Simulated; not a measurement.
# Sn4Sr2Cu2, r2SCAN +U with spin-orbit coupling: a self-consistent calculation at fixed positions

Program: an electronic-structure code (development build), plane waves with its own PAW datasets. The cell is strained, with displaced atoms. It was generated, and needn't be a real material.

## Input

Lengths are in Å, energies in eV and positions fractional. Keys for the starting density, mixing and convergence are left out.

```yaml
crystal:
  lattice:
    - [4.349352, 0.001194, 0.100633]
    - [2.172123, -9.197323, 0.035028]
    - [-0.099532, -0.007069, -4.44774]
  atoms:
    - { symbol: Sn, position: [0.044881, 0.912495, 0.755453] }
    - { symbol: Sn, position: [0.941535, 0.082067, 0.27255] }
    - { symbol: Sr, position: [0.391073, 0.220005, 0.763293] }
    - { symbol: Sr, position: [0.616373, 0.771922, 0.252854] }
    - { symbol: Sn, position: [0.745749, 0.503491, 0.763539] }
    - { symbol: Sn, position: [0.237983, 0.508012, 0.240382] }
    - { symbol: Cu, position: [0.175097, 0.642541, 0.759172], spin: 1, spin_axis: [-0.02237, -0.00159, -0.99975] }
    - { symbol: Cu, position: [0.858334, 0.352447, 0.225813], spin: 1, spin_axis: [-0.02237, -0.00159, -0.99975] }
kpoints:
  mp_grid: { grid: [4, 2, 4], shift: [0.5, 0.0, 0.0] }
magnetization:
  noncollinear: true
  spin_orbit: true
scf:
  occupations: { method: fermi_dirac }
hamiltonian:
  pseudopotentials: { kind: paw_fr }
  xc: r2scan
  hubbard:
    projectors: all-electron-ortho-atomic
    sites: [{ species: Cu, l: d, u_eff: 5.93 }]
basis:
  ecutwfc: 500
```

## Result

- Free energy: -44475.8913 eV per cell, -5559.4864 eV per atom (its zero depends on the PAW datasets)
- Energy extrapolated to zero smearing: -44475.8453 eV per cell
- Valence electrons: 114
- k-points at the start of the run: 32
- Spin: spinor wavefunctions, with every site's spin moment under 0.01 μB

Electrons near each atom are the smooth valence density's integral over a sphere (radii in Å: Sn 1.40, Sr 1.40, Cu 1.40). The spheres may overlap, only waves up to 11 Å⁻¹ are summed, and the values aren't ionic charges.

| Atom | Electrons |
|---|---|
| Sn 1 | 12.49 |
| Sn 2 | 12.50 |
| Sr 3 | 8.09 |
| Sr 4 | 8.12 |
| Sn 5 | 12.52 |
| Sn 6 | 12.52 |
| Cu 7 | 18.99 |
| Cu 8 | 18.88 |

Eigenvalues of the Hubbard occupation matrices (spin and orbital together):

- Cu 7 3d: 0.97 0.97 0.98 0.98 0.99 0.99 0.99 0.99 0.99 0.99
- Cu 8 3d: 0.97 0.97 0.98 0.98 0.99 0.99 0.99 0.99 0.99 0.99

Long-wave Fourier components of the smooth valence density, as its integral over the cell times exp(-iG·r), in electrons:

| h k l | d, Å | Re | Im |
|---|---|---|---|
| 0 1 0 | 9.198 | -23.2 | 1.05 |
| 0 2 0 | 4.599 | 10.7 | -2.12 |
| 0 0 1 | 4.444 | 4.33 | 0.21 |
| 1 0 0 | 4.230 | 28.3 | -0.79 |
| 1 1 0 | 4.229 | 21.0 | 0.21 |
| 0 1 1 | 4.007 | -27.9 | -1.21 |
| 0 1 -1 | 3.997 | 19.1 | -0.64 |
| 1 -1 0 | 3.546 | -13.9 | 3.75 |
| 1 2 0 | 3.545 | -10.4 | 3.40 |
| 0 2 1 | 3.201 | 16.1 | 3.01 |
| 0 2 -1 | 3.191 | -16.9 | 1.81 |
| 1 0 -1 | 3.135 | -18.7 | 3.60 |
| 1 1 -1 | 3.132 | 20.4 | -3.73 |
| 0 3 0 | 3.066 | 5.95 | 2.71 |

This state isn't known to be the ground state.
